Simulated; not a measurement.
# Tm2O2I2, r2SCAN +U with spin-orbit coupling: a self-consistent calculation at fixed positions

Program: an electronic-structure code (development build), plane waves with its own PAW datasets. The cell is a known structure type with other elements put in, at an estimated volume. It was generated, and needn't be a real material.

## Input

Lengths are in Å, energies in eV and positions fractional. Keys for the starting density, mixing and convergence are left out.

```yaml
crystal:
  lattice:
    - [4.023521, 0.0, 0.0]
    - [0.0, 4.023521, 0.0]
    - [0.0, 0.0, 9.021904]
  atoms:
    - { symbol: Tm, position: [0.0, 0.5, 0.131], spin: 2, spin_axis: [1.0, 0.0, 0.0] }
    - { symbol: Tm, position: [0.5, 0.0, 0.869], spin: 2, spin_axis: [1.0, 0.0, 0.0] }
    - { symbol: O, position: [0.0, 0.0, 0.0] }
    - { symbol: O, position: [0.5, 0.5, 0.0] }
    - { symbol: I, position: [0.0, 0.5, 0.672] }
    - { symbol: I, position: [0.5, 0.0, 0.328] }
kpoints:
  mp_grid: { grid: [5, 5, 2], shift: [0.0, 0.0, 0.0] }
magnetization:
  noncollinear: true
  spin_orbit: true
scf:
  occupations: { method: fermi_dirac, width: 0.0144 }
hamiltonian:
  pseudopotentials: { kind: paw_fr }
  xc: r2scan
  hubbard:
    projectors: all-electron-ortho-atomic
    sites: [{ species: Tm, l: f, u: 4.3, j: 0.59 }]
basis:
  ecutwfc: 500
```

## Result

- Free energy: -41980.6396 eV per cell, -6996.7733 eV per atom (its zero depends on the PAW datasets)
- Energy extrapolated to zero smearing: -41980.6396 eV per cell
- Valence electrons: 92
- k-points at the start of the run: 50 (the crystal's symmetry wasn't imposed)
- Spin: spinor wavefunctions
- Total spin moment of the cell: about (3.8, 0.0, 0.0) μB

Electrons near each atom are the smooth valence density's integral over a sphere (radii in Å: Tm 1.40, O 0.95, I 1.40). The spheres may overlap, only waves up to 11 Å⁻¹ are summed, and the values aren't ionic charges. The spin moments are the program's own, under a smooth weight round each atom that overlaps its neighbours', so an atom can show some of a neighbour's spin and they needn't add up to the total.

| Atom | Electrons | Spin moment (x, y, z), μB |
|---|---|---|
| Tm 1 | 20.57 | 1.85, 0.00, 0.00 |
| Tm 2 | 20.57 | 1.85, 0.00, 0.00 |
| O 3 | 5.70 | 0.04, 0.00, 0.00 |
| O 4 | 5.70 | 0.04, 0.00, 0.00 |
| I 5 | 15.13 | 0.00, 0.00, 0.00 |
| I 6 | 15.13 | 0.00, 0.00, 0.00 |

Eigenvalues of the Hubbard occupation matrices (spin and orbital together):

- Tm 1 4f: 0.01 0.02 1.00 1.00 1.00 1.00 1.00 1.00 1.00 1.00 1.00 1.00 1.00 1.00
- Tm 2 4f: 0.01 0.02 1.00 1.00 1.00 1.00 1.00 1.00 1.00 1.00 1.00 1.00 1.00 1.00

Long-wave Fourier components of the smooth valence density, as its integral over the cell times exp(-iG·r), in electrons:

| h k l | d, Å | Re | Im |
|---|---|---|---|
| 0 0 1 | 9.022 | 26.2 | 0.00 |
| 0 0 2 | 4.511 | -6.53 | 0.00 |
| 0 1 1 | 3.675 | 0.00 | 4.26 |
| 0 1 -1 | 3.675 | 0.00 | -4.25 |
| 1 0 1 | 3.675 | 0.00 | -4.25 |
| 1 0 -1 | 3.675 | 0.00 | 4.25 |
| 0 0 3 | 3.007 | 4.88 | 0.00 |
| 0 1 2 | 3.003 | 0.00 | 47.9 |
| 0 1 -2 | 3.003 | 0.00 | -47.8 |
| 1 0 2 | 3.003 | 0.00 | -47.9 |
| 1 0 -2 | 3.003 | 0.00 | 47.9 |
| 1 1 0 | 2.845 | -40.5 | 0.00 |
| 1 -1 0 | 2.845 | -40.5 | 0.00 |
| 1 1 1 | 2.713 | -2.71 | 0.00 |

This state isn't known to be the ground state. An open f shell has many self-consistent states, and a run often ends in a higher one.
